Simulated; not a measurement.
# Cs, a composed functional: a self-consistent calculation at fixed positions

Program: an electronic-structure code (development build), plane waves with its own PAW datasets. The system is an isolated atom, molecule or cluster in a periodic box.

## Input

Lengths are in Å, energies in eV and positions fractional. Keys for the starting density, mixing and convergence are left out.

```yaml
crystal:
  lattice:
    - [9.084981, 0.0, 0.0]
    - [0.0, 10.37916, 0.0]
    - [0.0, 0.0, 9.898846]
  atoms:
    - { symbol: Cs, position: [0.078771, 0.082488, 0.772801] }
kpoints:
  mp_grid: { grid: [1, 1, 1], shift: [0.0, 0.0, 0.0] }
magnetization:
  spin_polarized: false
scf:
  occupations: { method: fermi_dirac }
  lower_state_search: "off"
hamiltonian:
  pseudopotentials: { kind: paw }
  xc: { exchange: { rpw86: 0.51, pbe: 0.49 }, correlation: lyp }
basis:
  ecutwfc: 420
```

## Result

- Free energy: -5693.9651 eV per cell, -5693.9651 eV per atom (its zero depends on the PAW datasets)
- Energy extrapolated to zero smearing: -5693.8958 eV per cell
- Valence electrons: 9
- k-points at the start of the run: 1
- Spin: not polarised

Electrons near each atom are the smooth valence density's integral over a sphere (radii in Å: Cs 1.40). The spheres may overlap, only waves up to 11 Å⁻¹ are summed, and the values aren't ionic charges.

| Atom | Electrons |
|---|---|
| Cs 1 | 6.61 |

Long-wave Fourier components of the smooth valence density, as its integral over the cell times exp(-iG·r), in electrons:

| h k l | d, Å | Re | Im |
|---|---|---|---|
| 0 1 0 | 10.379 | 6.86 | -3.92 |
| 0 0 1 | 9.899 | 1.11 | 7.72 |
| 1 0 0 | 9.085 | 6.68 | -3.61 |
| 0 1 1 | 7.163 | 4.30 | 5.53 |
| 0 1 -1 | 7.163 | -2.57 | -6.52 |
| 1 1 0 | 6.836 | 3.62 | -5.81 |
| 1 -1 0 | 6.836 | 6.84 | 0.16 |
| 1 0 1 | 6.693 | 4.03 | 5.44 |
| 1 0 -1 | 6.693 | -2.33 | -6.36 |
| 1 1 1 | 5.625 | 5.64 | 2.48 |
| 1 1 -1 | 5.625 | -4.71 | -3.97 |
| 1 -1 1 | 5.625 | 0.74 | 6.12 |
| 1 -1 -1 | 5.625 | 1.02 | -6.08 |
| 0 2 0 | 5.190 | 2.99 | -5.05 |

This state isn't known to be the ground state.
